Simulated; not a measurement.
# H8S8Li8, a composed functional: a self-consistent calculation at fixed positions

Program: an electronic-structure code (development build), plane waves with its own PAW datasets. The cell is a slab in vacuum. It was generated, and needn't be a real material.

## Input

Lengths are in Å, energies in eV and positions fractional. Keys for the starting density, mixing and convergence are left out.

```yaml
crystal:
  lattice:
    - [8.052217, 0.0, 0.0]
    - [0.040712, 6.327735, 0.0]
    - [0.0, 0.0, 20.63258]
  atoms:
    - { symbol: H, position: [0.439772, 0.98501, 0.138295] }
    - { symbol: H, position: [0.451137, 0.974185, 0.330837] }
    - { symbol: H, position: [0.940749, 0.984643, 0.141124] }
    - { symbol: H, position: [0.942087, 0.981405, 0.335603] }
    - { symbol: H, position: [0.005195, 0.495797, 0.162315] }
    - { symbol: H, position: [0.010306, 0.463504, 0.361089] }
    - { symbol: H, position: [0.503127, 0.500821, 0.116463] }
    - { symbol: H, position: [0.512587, 0.486806, 0.307009] }
    - { symbol: S, position: [0.99081, 0.509592, 0.033321] }
    - { symbol: S, position: [0.013358, 0.481887, 0.226367] }
    - { symbol: S, position: [0.50351, 0.492656, 0.052491] }
    - { symbol: S, position: [0.503922, 0.475385, 0.245114] }
    - { symbol: S, position: [0.261471, 0.995496, 0.136289] }
    - { symbol: S, position: [0.268198, 0.969646, 0.335322] }
    - { symbol: S, position: [0.754176, 0.985093, 0.142035] }
    - { symbol: S, position: [0.77137, 0.985687, 0.337177] }
    - { symbol: Li, position: [0.740255, 0.250708, 0.041304] }
    - { symbol: Li, position: [0.757796, 0.238819, 0.239736] }
    - { symbol: Li, position: [0.25425, 0.741248, 0.043666] }
    - { symbol: Li, position: [0.256438, 0.738081, 0.235689] }
    - { symbol: Li, position: [0.747063, 0.7383, 0.038781] }
    - { symbol: Li, position: [0.766195, 0.725957, 0.237265] }
    - { symbol: Li, position: [0.253156, 0.245212, 0.03845] }
    - { symbol: Li, position: [0.265097, 0.236412, 0.237228] }
kpoints:
  mp_grid: { grid: [3, 3, 1], shift: [0.0, 0.0, 0.0] }
magnetization:
  spin_polarized: false
scf:
  occupations: { method: fermi_dirac }
  lower_state_search: "off"
hamiltonian:
  pseudopotentials: { kind: paw }
  xc: { exchange: { rpbe: 0.17, slater: 0.83 }, correlation: pbe }
basis:
  ecutwfc: 420
```

## Result

- Free energy: -8623.7518 eV per cell, -359.3230 eV per atom (its zero depends on the PAW datasets)
- Energy extrapolated to zero smearing: -8623.6347 eV per cell
- Valence electrons: 80
- k-points at the start of the run: 5
- Spin: not polarised

Electrons near each atom are the smooth valence density's integral over a sphere (radii in Å: H 0.66, S 1.32, Li 1.40). The spheres may overlap, only waves up to 11 Å⁻¹ are summed, and the values aren't ionic charges.

| Atom | Electrons |
|---|---|
| H 1 | 0.64 |
| H 2 | 0.61 |
| H 3 | 0.59 |
| H 4 | 0.69 |
| H 5 | 0.74 |
| H 6 | 0.36 |
| H 7 | 0.74 |
| H 8 | 0.79 |
| S 9 | 5.13 |
| S 10 | 5.46 |
| S 11 | 5.50 |
| S 12 | 5.52 |
| S 13 | 5.36 |
| S 14 | 5.21 |
| S 15 | 5.29 |
| S 16 | 5.29 |
| Li 17 | 2.54 |
| Li 18 | 2.65 |
| Li 19 | 2.57 |
| Li 20 | 2.64 |
| Li 21 | 2.60 |
| Li 22 | 2.62 |
| Li 23 | 2.49 |
| Li 24 | 2.67 |

Long-wave Fourier components of the smooth valence density, as the integral over the cell of the density times exp(-iG·r), in electrons:

| h k l | d, Å | Re | Im |
|---|---|---|---|
| 0 0 1 | 20.633 | 26.5 | -55.3 |
| 0 0 2 | 10.316 | -12.5 | -16.6 |
| 1 0 0 | 8.052 | -0.12 | 0.17 |
| 1 0 1 | 7.501 | -0.03 | 0.91 |
| 1 0 -1 | 7.501 | 0.18 | -0.70 |
| 0 0 3 | 6.878 | 10.9 | -2.27 |
| 1 0 2 | 6.348 | 0.54 | 1.12 |
| 1 0 -2 | 6.348 | 1.02 | -0.36 |
| 0 1 0 | 6.328 | -0.94 | 0.86 |
| 0 1 1 | 6.050 | -9.55 | -3.54 |
| 0 1 -1 | 6.050 | -10.4 | 3.20 |
| 0 1 2 | 5.394 | -5.89 | 6.31 |
| 0 1 -2 | 5.394 | -4.93 | -5.14 |
| 1 0 3 | 5.230 | -0.46 | 1.33 |

This state isn't known to be the ground state.
